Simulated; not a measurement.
# O2NaCu, PBE: a self-consistent calculation at fixed positions

Program: an electronic-structure code (development build), plane waves with its own PAW datasets. The cell is strained, with displaced atoms. It was generated, and needn't be a real material.

## Input

Lengths are in Å, energies in eV and positions fractional. Keys for the starting density, mixing and convergence are left out.

```yaml
crystal:
  lattice:
    - [2.745128, -0.008089, 0.010462]
    - [1.356762, 5.206217, -0.031883]
    - [1.383279, -0.059855, 3.216241]
  atoms:
    - { symbol: O, position: [0.528458, 0.276018, 0.971788] }
    - { symbol: O, position: [0.555402, 0.75239, 0.136646] }
    - { symbol: Na, position: [0.925519, 0.502798, 0.579795] }
    - { symbol: Cu, position: [0.021926, 0.994045, 0.094142] }
kpoints:
  mp_grid: { grid: [7, 4, 6], shift: [0.0, 0.5, 0.0] }
magnetization:
  spin_polarized: false
scf:
  occupations: { method: fermi_dirac }
  lower_state_search: "off"
hamiltonian:
  pseudopotentials: { kind: paw }
  xc: pbe
basis:
  ecutwfc: 420
```

## Result

- Free energy: -9244.2312 eV per cell, -2311.0578 eV per atom (its zero depends on the PAW datasets)
- Energy extrapolated to zero smearing: -9244.2142 eV per cell
- Valence electrons: 40
- k-points at the start of the run: 84
- Spin: not polarised

Electrons near each atom are the smooth valence density's integral over a sphere (radii in Å: O 0.95, Na 1.40, Cu 1.40). The spheres may overlap, only waves up to 11 Å⁻¹ are summed, and the values aren't ionic charges.

| Atom | Electrons |
|---|---|
| O 1 | 5.55 |
| O 2 | 5.63 |
| Na 3 | 8.83 |
| Cu 4 | 19.23 |

Long-wave Fourier components of the smooth valence density, as its integral over the cell times exp(-iG·r), in electrons:

| h k l | d, Å | Re | Im |
|---|---|---|---|
| 0 1 0 | 5.209 | 8.28 | 0.82 |
| 0 0 1 | 3.211 | 13.8 | -7.63 |
| 0 1 -1 | 2.763 | 12.3 | 9.94 |
| 0 1 1 | 2.704 | 20.4 | -11.8 |
| 0 2 0 | 2.604 | 11.8 | 2.22 |
| 1 0 1 | 2.467 | -1.56 | -4.90 |
| 1 1 1 | 2.451 | 13.1 | -6.17 |
| 1 1 0 | 2.450 | 7.39 | -3.94 |
| 1 0 0 | 2.445 | 11.0 | 2.94 |
| 1 -1 1 | 2.060 | 17.3 | -10.1 |
| 0 2 -1 | 2.047 | -0.52 | 3.98 |
| 1 2 0 | 2.042 | 22.1 | -1.10 |
| 1 -1 0 | 2.034 | 7.53 | -4.68 |
| 1 2 1 | 2.031 | 7.64 | -10.5 |

This state isn't known to be the ground state.
